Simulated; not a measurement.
# Ba2ZrAsO6, r2SCAN: a self-consistent calculation at fixed positions

Program: an electronic-structure code (development build), plane waves with its own PAW datasets. The cell is disordered. It was generated, and needn't be a real material.

## Input

Lengths are in Å, energies in eV and positions fractional. Keys for the starting density, mixing and convergence are left out.

```yaml
crystal:
  lattice:
    - [5.318997, -0.450187, -0.619425]
    - [0.145938, 4.951973, -0.967233]
    - [0.756489, -0.711437, 5.328951]
  atoms:
    - { symbol: Ba, position: [0.660715, 0.429094, 0.120433] }
    - { symbol: Ba, position: [0.13393, 0.007791, 0.229039] }
    - { symbol: Zr, position: [0.483037, 0.893959, 0.642564] }
    - { symbol: As, position: [0.294911, 0.486741, 0.776793] }
    - { symbol: O, position: [0.041604, 0.788865, 0.589918] }
    - { symbol: O, position: [0.93737, 0.533586, 0.745039] }
    - { symbol: O, position: [0.070817, 0.253708, 0.900559] }
    - { symbol: O, position: [0.662872, 0.99493, 0.288808] }
    - { symbol: O, position: [0.876941, 0.075148, 0.685993] }
    - { symbol: O, position: [0.51507, 0.270537, 0.497568] }
kpoints:
  mp_grid: { grid: [4, 4, 4], shift: [0.5, 0.5, 0.5] }
magnetization:
  spin_polarized: false
scf:
  occupations: { method: gaussian, width: 0.03 }
  lower_state_search: "off"
hamiltonian:
  pseudopotentials: { kind: paw }
  xc: r2scan
basis:
  ecutwfc: 500
```

## Result

- Free energy: -24388.5141 eV per cell, -2438.8514 eV per atom (its zero depends on the PAW datasets)
- Energy extrapolated to zero smearing: -24388.5117 eV per cell
- Valence electrons: 83
- k-points at the start of the run: 32
- Spin: not polarised

Electrons near each atom are the smooth valence density's integral over a sphere (radii in Å: Ba 1.40, Zr 1.40, As 1.40, O 0.95). The spheres may overlap, only waves up to 11 Å⁻¹ are summed, and the values aren't ionic charges.

| Atom | Electrons |
|---|---|
| Ba 1 | 7.57 |
| Ba 2 | 7.53 |
| Zr 3 | 10.12 |
| As 4 | 14.88 |
| O 5 | 5.54 |
| O 6 | 5.56 |
| O 7 | 5.70 |
| O 8 | 5.66 |
| O 9 | 5.60 |
| O 10 | 5.68 |

Long-wave Fourier components of the smooth valence density, as its integral over the cell times exp(-iG·r), in electrons:

| h k l | d, Å | Re | Im |
|---|---|---|---|
| 1 0 0 | 5.369 | -1.08 | -5.28 |
| 0 0 1 | 5.155 | -6.96 | 19.6 |
| 0 1 0 | 4.794 | 0.31 | -5.18 |
| 0 1 -1 | 4.229 | -8.91 | 6.85 |
| 1 0 1 | 3.770 | 17.8 | 2.84 |
| 1 0 -1 | 3.669 | -5.47 | -7.71 |
| 1 -1 0 | 3.614 | -1.22 | 7.09 |
| 1 1 0 | 3.538 | 2.33 | 9.31 |
| 1 -1 1 | 3.391 | -9.22 | 2.35 |
| 1 1 -1 | 3.258 | 7.81 | -5.83 |
| 0 1 1 | 3.066 | -11.5 | -18.0 |
| 2 0 0 | 2.685 | 6.75 | -1.52 |
| 1 1 1 | 2.665 | -6.45 | -11.1 |
| 1 -1 -1 | 2.659 | 17.2 | 7.41 |

This state isn't known to be the ground state.
